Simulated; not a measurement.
# Ba2BiSbO6, r2SCAN: a self-consistent calculation at fixed positions

Program: an electronic-structure code (development build), plane waves with its own PAW datasets. The cell is strained, with displaced atoms. It was generated, and needn't be a real material.

## Input

Lengths are in Å, energies in eV and positions fractional. Keys for the starting density, mixing and convergence are left out.

```yaml
crystal:
  lattice:
    - [-4.195673, 4.268876, -0.051945]
    - [4.228918, -0.018701, 4.306447]
    - [4.137191, 4.210394, 0.073026]
  atoms:
    - { symbol: Ba, position: [0.266273, 0.50241, 0.230383] }
    - { symbol: Ba, position: [0.74172, 0.499097, 0.733828] }
    - { symbol: Bi, position: [0.002913, 0.027273, 0.9993] }
    - { symbol: Sb, position: [0.500641, 0.029155, 0.509462] }
    - { symbol: O, position: [0.739926, 0.986952, 0.269499] }
    - { symbol: O, position: [0.269805, 0.985836, 0.280422] }
    - { symbol: O, position: [0.296759, 0.033947, 0.708761] }
    - { symbol: O, position: [0.718756, 0.985531, 0.749287] }
    - { symbol: O, position: [0.27001, 0.552013, 0.722626] }
    - { symbol: O, position: [0.724515, 0.484324, 0.263955] }
kpoints:
  mp_grid: { grid: [4, 4, 4], shift: [0.5, 0.5, 0.0] }
magnetization:
  spin_polarized: false
scf:
  occupations: { method: fermi_dirac }
  lower_state_search: "off"
hamiltonian:
  pseudopotentials: { kind: paw }
  xc: r2scan
basis:
  ecutwfc: 500
```

## Result

- Free energy: -34255.4359 eV per cell, -3425.5436 eV per atom (its zero depends on the PAW datasets)
- Energy extrapolated to zero smearing: -34255.4359 eV per cell
- Valence electrons: 86
- k-points at the start of the run: 32
- Spin: not polarised

Electrons near each atom are the smooth valence density's integral over a sphere (radii in Å: Ba 1.40, Bi 1.40, Sb 1.40, O 0.95). The spheres may overlap, only waves up to 11 Å⁻¹ are summed, and the values aren't ionic charges.

| Atom | Electrons |
|---|---|
| Ba 1 | 7.36 |
| Ba 2 | 7.36 |
| Bi 3 | 12.90 |
| Sb 4 | 14.56 |
| O 5 | 5.74 |
| O 6 | 5.75 |
| O 7 | 5.97 |
| O 8 | 5.78 |
| O 9 | 5.74 |
| O 10 | 5.78 |

Long-wave Fourier components of the smooth valence density, as the integral over the cell of the density times exp(-iG·r), in electrons:

| h k l | d, Å | Re | Im |
|---|---|---|---|
| 1 -1 0 | 4.931 | -2.34 | -0.39 |
| 0 1 1 | 4.902 | -2.68 | 0.96 |
| 1 0 0 | 4.850 | -6.66 | -0.07 |
| 0 0 1 | 4.789 | -4.83 | 0.66 |
| 0 1 0 | 4.242 | 20.6 | -2.23 |
| 1 0 1 | 4.239 | 21.2 | -1.08 |
| 1 -1 -1 | 4.165 | 20.7 | 8.04 |
| 1 -2 -1 | 3.017 | 13.4 | 3.33 |
| 1 1 1 | 3.007 | 14.2 | -3.87 |
| 2 -1 0 | 2.992 | 14.5 | 5.21 |
| 1 -1 1 | 2.991 | 14.6 | 2.81 |
| 0 1 2 | 2.950 | 13.7 | -2.38 |
| 1 0 -1 | 2.929 | 14.6 | 2.29 |
| 0 2 1 | 2.575 | 1.60 | 0.49 |

This state isn't known to be the ground state.
